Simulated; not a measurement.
# Th4S8, r2SCAN with spin-orbit coupling: a self-consistent calculation at fixed positions

Program: an electronic-structure code (development build), plane waves with its own PAW datasets. The cell is strained, with displaced atoms. It was generated, and needn't be a real material.

## Input

Lengths are in Å, energies in eV and positions fractional. Keys for the starting density, mixing and convergence are left out.

```yaml
crystal:
  lattice:
    - [7.050617, -0.093985, 0.038933]
    - [-0.055263, 4.359538, 0.06015]
    - [0.046155, 0.121271, 9.323618]
  atoms:
    - { symbol: Th, position: [0.251023, 0.224443, 0.116271] }
    - { symbol: Th, position: [0.250696, 0.765196, 0.614469] }
    - { symbol: Th, position: [0.747335, 0.256005, 0.394803] }
    - { symbol: Th, position: [0.765837, 0.758727, 0.883523] }
    - { symbol: S, position: [0.865406, 0.255847, 0.078445] }
    - { symbol: S, position: [0.654133, 0.716317, 0.565796] }
    - { symbol: S, position: [0.356257, 0.25356, 0.429788] }
    - { symbol: S, position: [0.124418, 0.74226, 0.926261] }
    - { symbol: S, position: [0.979962, 0.240869, 0.664661] }
    - { symbol: S, position: [0.536348, 0.736297, 0.156375] }
    - { symbol: S, position: [0.473313, 0.24806, 0.826843] }
    - { symbol: S, position: [0.02064, 0.743013, 0.334085] }
kpoints:
  mp_grid: { grid: [3, 4, 2], shift: [0.0, 0.5, 0.0] }
magnetization:
  noncollinear: true
  spin_orbit: true
scf:
  occupations: { method: fermi_dirac, width: 0.0123 }
hamiltonian:
  pseudopotentials: { kind: paw_fr }
  xc: r2scan
basis:
  ecutwfc: 500
```

## Result

- Free energy: -60123.9825 eV per cell, -5010.3319 eV per atom (its zero depends on the PAW datasets)
- Energy extrapolated to zero smearing: -60123.9825 eV per cell
- Valence electrons: 96
- k-points at the start of the run: 12
- Spin: spinor wavefunctions, with every site's spin moment under 0.01 μB

Electrons near each atom are the smooth valence density's integral over a sphere (radii in Å: Th 1.40, S 1.32). The spheres may overlap, only waves up to 11 Å⁻¹ are summed, and the values aren't ionic charges.

| Atom | Electrons |
|---|---|
| Th 1 | 8.35 |
| Th 2 | 8.36 |
| Th 3 | 8.42 |
| Th 4 | 8.42 |
| S 5 | 5.47 |
| S 6 | 5.51 |
| S 7 | 5.49 |
| S 8 | 5.54 |
| S 9 | 5.38 |
| S 10 | 5.34 |
| S 11 | 5.32 |
| S 12 | 5.35 |

Long-wave Fourier components of the smooth valence density, as its integral over the cell times exp(-iG·r), in electrons:

| h k l | d, Å | Re | Im |
|---|---|---|---|
| 0 0 1 | 9.321 | -0.76 | 0.45 |
| 1 0 0 | 7.049 | 1.78 | 0.71 |
| 1 0 1 | 5.652 | 2.28 | 0.33 |
| 1 0 -1 | 5.593 | 2.04 | -0.67 |
| 0 0 2 | 4.660 | 6.77 | -0.56 |
| 0 1 0 | 4.357 | 0.24 | -0.04 |
| 0 1 1 | 3.989 | -7.65 | 1.23 |
| 1 0 2 | 3.907 | -11.5 | 1.59 |
| 0 1 -1 | 3.907 | 9.45 | 0.29 |
| 1 0 -2 | 3.868 | 11.3 | 0.23 |
| 1 -1 0 | 3.751 | 1.57 | -3.02 |
| 1 1 0 | 3.664 | -0.32 | -0.78 |
| 2 0 0 | 3.524 | -9.35 | 0.66 |
| 1 -1 -1 | 3.501 | 6.10 | 0.51 |

This state isn't known to be the ground state.
